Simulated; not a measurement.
# Ce2Sn2Cu2, a composed functional +U: a self-consistent calculation at fixed positions

Program: an electronic-structure code (development build), plane waves with its own PAW datasets. The cell is a known structure type with other elements put in, at an estimated volume. It was generated, and needn't be a real material.

## Input

Lengths are in Å, energies in eV and positions fractional. Keys for the starting density, mixing and convergence are left out.

```yaml
crystal:
  lattice:
    - [2.321887, 4.021624, 0.0]
    - [-2.321887, 4.021624, 0.0]
    - [0.0, 0.0, 7.580147]
  atoms:
    - { symbol: Ce, position: [0.0, 0.0, 0.02326] }
    - { symbol: Ce, position: [0.0, 0.0, 0.52326] }
    - { symbol: Sn, position: [0.6667, 0.6666, 0.8014] }
    - { symbol: Sn, position: [0.3334, 0.3333, 0.3014] }
    - { symbol: Cu, position: [0.6667, 0.6666, 0.22] }
    - { symbol: Cu, position: [0.3334, 0.3333, 0.72] }
kpoints:
  mp_grid: { grid: [5, 5, 3], shift: [0.0, 0.0, 0.5] }
magnetization:
  spin_polarized: false
scf:
  occupations: { method: fermi_dirac }
hamiltonian:
  pseudopotentials: { kind: paw }
  xc: { exchange: r2scan, correlation: pbe }
  hubbard:
    projectors: all-electron-ortho-atomic
    sites:
      - { species: Ce, l: f, u_eff: 2.47 }
      - { species: Cu, l: d, u_eff: 2.46 }
basis:
  ecutwfc: 500
```

## Result

- Free energy: -38516.0061 eV per cell, -6419.3344 eV per atom (its zero depends on the PAW datasets)
- Energy extrapolated to zero smearing: -38515.8671 eV per cell
- Valence electrons: 90
- k-points at the start of the run: 24
- Spin: not polarised

Electrons near each atom are the smooth valence density's integral over a sphere (radii in Å: Ce 1.40, Sn 1.40, Cu 1.40). The spheres may overlap, only waves up to 11 Å⁻¹ are summed, and the values aren't ionic charges.

| Atom | Electrons |
|---|---|
| Ce 1 | 9.26 |
| Ce 2 | 9.26 |
| Sn 3 | 12.39 |
| Sn 4 | 12.39 |
| Cu 5 | 18.51 |
| Cu 6 | 18.51 |

Eigenvalues of the Hubbard occupation matrices (for one spin):

- Ce 1 4f: 0.01 0.01 0.01 0.01 0.02 0.02 0.41
- Ce 2 4f: 0.01 0.01 0.01 0.01 0.02 0.02 0.41
- Cu 5 3d: 0.97 0.97 0.98 0.98 0.99
- Cu 6 3d: 0.97 0.97 0.98 0.98 0.99

Long-wave Fourier components of the smooth valence density, as its integral over the cell times exp(-iG·r), in electrons:

| h k l | d, Å | Re | Im |
|---|---|---|---|
| 0 1 0 | 4.022 | -13.0 | -0.01 |
| 1 0 0 | 4.022 | -13.0 | 0.01 |
| 1 1 0 | 4.022 | -13.0 | 0.00 |
| 0 0 2 | 3.790 | -33.4 | -3.63 |
| 0 1 1 | 3.553 | 11.2 | 10.3 |
| 0 1 -1 | 3.553 | -11.3 | 10.3 |
| 1 0 1 | 3.553 | 11.3 | 10.3 |
| 1 0 -1 | 3.553 | -11.2 | 10.3 |
| 1 1 1 | 3.553 | -11.3 | -10.3 |
| 1 1 -1 | 3.553 | 11.3 | -10.3 |
| 0 1 2 | 2.758 | 26.3 | -1.60 |
| 0 1 -2 | 2.758 | 26.3 | 1.61 |
| 1 0 2 | 2.758 | 26.3 | -1.61 |
| 1 0 -2 | 2.758 | 26.3 | 1.60 |

This state isn't known to be the ground state.
